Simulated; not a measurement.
# Y2F2O5PbTi, a composed functional +U: a self-consistent calculation at fixed positions

Program: an electronic-structure code (development build), plane waves with its own PAW datasets. The cell is a stack of two films. It was generated, and needn't be a real material.

## Input

Lengths are in Å, energies in eV and positions fractional. Keys for the starting density, mixing and convergence are left out.

```yaml
crystal:
  lattice:
    - [3.796912, 0.004829, -0.081104]
    - [-0.935774, -3.626402, -0.062032]
    - [-0.219664, 0.237494, 10.510551]
  atoms:
    - { symbol: "Y", position: [0.935949, 0.812064, 0.119775] }
    - { symbol: "Y", position: [0.573935, 0.113497, 0.421855] }
    - { symbol: F, position: [0.942364, 0.814106, 0.338813] }
    - { symbol: F, position: [0.585819, 0.123351, 0.204298] }
    - { symbol: O, position: [0.275805, 0.46154, 0.447422] }
    - { symbol: O, position: [0.242448, 0.473557, 0.077333] }
    - { symbol: Pb, position: [0.27922, 0.128111, 0.663698] }
    - { symbol: Ti, position: [0.79685, 0.63561, 0.873769] }
    - { symbol: O, position: [0.792438, 0.617963, 0.687262] }
    - { symbol: O, position: [0.272442, 0.631699, 0.900777] }
    - { symbol: O, position: [0.787998, 0.141326, 0.91579] }
kpoints:
  mp_grid: { grid: [5, 5, 2], shift: [0.5, 0.0, 0.0] }
magnetization:
  spin_polarized: true
scf:
  occupations: { method: fermi_dirac }
hamiltonian:
  pseudopotentials: { kind: paw }
  xc: { exchange: r2scan, correlation: pbesol }
  hubbard:
    projectors: all-electron-ortho-atomic
    sites: [{ species: Ti, l: d, u_eff: 6.3 }]
basis:
  ecutwfc: 500
```

## Result

- Free energy: -26651.8590 eV per cell, -2422.8963 eV per atom (its zero depends on the PAW datasets)
- Energy extrapolated to zero smearing: -26651.8440 eV per cell
- Valence electrons: 92
- k-points at the start of the run: 26
- Spin: collinear
- Total spin moment of the cell: about -0.1 μB

Electrons near each atom are the smooth valence density's integral over a sphere (radii in Å: Y 1.40, F 0.96, O 0.95, Pb 1.40, Ti 1.40). The spheres may overlap, only waves up to 11 Å⁻¹ are summed, and the values aren't ionic charges. The spin moments are the program's own, from other spheres that don't overlap.

| Atom | Electrons | Spin moment, μB |
|---|---|---|
| Y 1 | 9.08 | 0.00 |
| Y 2 | 9.14 | 0.00 |
| F 3 | 6.82 | 0.00 |
| F 4 | 6.81 | -0.01 |
| O 5 | 5.77 | 0.00 |
| O 6 | 5.72 | -0.26 |
| Pb 7 | 11.92 | 0.01 |
| Ti 8 | 12.07 | 0.56 |
| O 9 | 5.71 | 0.00 |
| O 10 | 5.72 | -0.49 |
| O 11 | 5.80 | -0.14 |

Eigenvalues of the Hubbard occupation matrices (spin up; spin down):

- Ti 8 3d: 0.12 0.13 0.20 0.27 0.86; 0.08 0.10 0.11 0.17 0.23

Long-wave Fourier components of the smooth valence density, as its integral over the cell times exp(-iG·r), in electrons:

| h k l | d, Å | Re | Im |
|---|---|---|---|
| 0 0 1 | 10.495 | 5.27 | 2.35 |
| 0 0 2 | 5.248 | -0.36 | 6.04 |
| 1 0 0 | 3.671 | 2.57 | 4.35 |
| 0 1 0 | 3.622 | 0.71 | 3.91 |
| 1 0 -1 | 3.523 | 6.57 | 6.73 |
| 0 0 3 | 3.498 | 0.46 | -2.90 |
| 0 1 -1 | 3.473 | -6.86 | 17.9 |
| 1 0 1 | 3.410 | 9.08 | 8.10 |
| 0 1 1 | 3.377 | -7.67 | 1.14 |
| 1 0 -2 | 3.085 | 10.2 | -7.73 |
| 0 1 -2 | 3.046 | -0.56 | 2.77 |
| 1 -1 0 | 2.982 | 4.03 | -10.5 |
| 1 0 2 | 2.937 | -11.8 | -6.31 |
| 0 1 2 | 2.920 | -14.2 | -7.38 |

This state isn't known to be the ground state.
